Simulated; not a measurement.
# SrO6B2Sn, PBE: a self-consistent calculation at fixed positions

Program: an electronic-structure code (development build), plane waves with its own PAW datasets. The cell is disordered. It was generated, and needn't be a real material.

## Input

Lengths are in Å, energies in eV and positions fractional. Keys for the starting density, mixing and convergence are left out.

```yaml
crystal:
  lattice:
    - [5.428544, -0.858216, -0.955497]
    - [-1.380922, 5.052829, 0.39071]
    - [-0.331404, 0.358658, 5.038213]
  atoms:
    - { symbol: Sr, position: [0.288836, 0.899259, 0.312891] }
    - { symbol: O, position: [0.224412, 0.350594, 0.511797] }
    - { symbol: O, position: [0.114094, 0.609221, 0.79002] }
    - { symbol: O, position: [0.763554, 0.948537, 0.937165] }
    - { symbol: O, position: [0.887665, 0.242385, 0.670536] }
    - { symbol: O, position: [0.298047, 0.365731, 0.894537] }
    - { symbol: O, position: [0.602155, 0.238065, 0.910065] }
    - { symbol: B, position: [0.933598, 0.882289, 0.660866] }
    - { symbol: B, position: [0.860142, 0.128793, 0.292557] }
    - { symbol: Sn, position: [0.6515, 0.563476, 0.275429] }
kpoints:
  mp_grid: { grid: [4, 4, 4], shift: [0.5, 0.5, 0.0] }
magnetization:
  spin_polarized: false
scf:
  occupations: { method: fermi_dirac }
  lower_state_search: "off"
hamiltonian:
  pseudopotentials: { kind: paw }
  xc: pbe
basis:
  ecutwfc: 420
```

## Result

- Free energy: -13263.5220 eV per cell, -1326.3522 eV per atom (its zero depends on the PAW datasets)
- Energy extrapolated to zero smearing: -13263.4407 eV per cell
- Valence electrons: 66
- k-points at the start of the run: 32
- Spin: not polarised

Electrons near each atom are the smooth valence density's integral over a sphere (radii in Å: Sr 1.40, O 0.95, B 1.15, Sn 1.40). The spheres may overlap, only waves up to 11 Å⁻¹ are summed, and the values aren't ionic charges.

| Atom | Electrons |
|---|---|
| Sr 1 | 8.01 |
| O 2 | 5.37 |
| O 3 | 5.35 |
| O 4 | 5.41 |
| O 5 | 5.33 |
| O 6 | 5.32 |
| O 7 | 5.29 |
| B 8 | 2.22 |
| B 9 | 2.24 |
| Sn 10 | 12.10 |

Long-wave Fourier components of the smooth valence density, as its integral over the cell times exp(-iG·r), in electrons:

| h k l | d, Å | Re | Im |
|---|---|---|---|
| 1 0 0 | 4.970 | -1.36 | 2.65 |
| 0 0 1 | 4.897 | 1.05 | 0.94 |
| 0 1 0 | 4.765 | -6.61 | -5.55 |
| 1 -1 0 | 4.419 | 4.09 | 2.45 |
| 1 0 -1 | 3.898 | -8.85 | -5.05 |
| 1 -1 -1 | 3.753 | 9.93 | 7.25 |
| 0 1 1 | 3.532 | 12.6 | -0.13 |
| 0 1 -1 | 3.309 | -7.19 | -1.12 |
| 1 0 1 | 3.186 | -1.90 | 15.3 |
| 1 -1 1 | 2.951 | -10.3 | -7.96 |
| 1 1 0 | 2.913 | 2.40 | 3.81 |
| 2 -1 0 | 2.679 | -4.66 | 11.5 |
| 2 -1 -1 | 2.647 | -10.1 | 0.64 |
| 1 1 -1 | 2.593 | 17.1 | 13.5 |

This state isn't known to be the ground state.
